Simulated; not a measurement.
# AsP, r2SCAN: a self-consistent calculation at fixed positions

Program: an electronic-structure code (development build), plane waves with its own PAW datasets. The cell is a known structure type with other elements put in, at an estimated volume. It was generated, and needn't be a real material.

## Input

Lengths are in Å, energies in eV and positions fractional. Keys for the starting density, mixing and convergence are left out.

```yaml
crystal:
  lattice:
    - [1.878349, 3.253391, 0.0]
    - [-1.878349, 3.253391, 0.0]
    - [0.0, -2.168927, 3.371118]
  atoms:
    - { symbol: As, position: [0.0, 0.0, 0.0] }
    - { symbol: P, position: [0.5, 0.5, 0.5] }
kpoints:
  mp_grid: { grid: [6, 6, 5], shift: [0.5, 0.5, 0.5] }
magnetization:
  spin_polarized: false
scf:
  occupations: { method: fermi_dirac, width: 0.1174 }
  lower_state_search: "off"
hamiltonian:
  pseudopotentials: { kind: paw }
  xc: r2scan
basis:
  ecutwfc: 500
```

## Result

- Free energy: -5622.9919 eV per cell, -2811.4960 eV per atom (its zero depends on the PAW datasets)
- Energy extrapolated to zero smearing: -5622.9688 eV per cell
- Valence electrons: 20
- k-points at the start of the run: 54
- Spin: not polarised

Electrons near each atom are the smooth valence density's integral over a sphere (radii in Å: As 1.40, P 1.39). The spheres may overlap, only waves up to 11 Å⁻¹ are summed, and the values aren't ionic charges.

| Atom | Electrons |
|---|---|
| As 1 | 13.77 |
| P 2 | 4.18 |

Long-wave Fourier components of the smooth valence density, as its integral over the cell times exp(-iG·r), in electrons:

| h k l | d, Å | Re | Im |
|---|---|---|---|
| 0 0 1 | 3.371 | 8.55 | 0.00 |
| 0 1 0 | 3.097 | 8.36 | 0.00 |
| 1 0 0 | 3.097 | 8.36 | 0.00 |
| 1 1 -1 | 3.097 | 8.36 | 0.00 |
| 1 0 -1 | 2.736 | 10.7 | 0.00 |
| 0 1 -1 | 2.736 | 10.7 | 0.00 |
| 1 1 0 | 2.736 | 10.7 | 0.00 |
| 0 1 1 | 1.996 | 7.38 | 0.00 |
| 1 0 1 | 1.996 | 7.38 | 0.00 |
| 1 1 -2 | 1.996 | 7.38 | 0.00 |
| 1 -1 0 | 1.878 | 6.79 | 0.00 |
| 2 1 -1 | 1.878 | 6.79 | 0.00 |
| 1 2 -1 | 1.878 | 6.79 | 0.00 |
| 1 0 -2 | 1.718 | 6.09 | 0.00 |

This state isn't known to be the ground state.
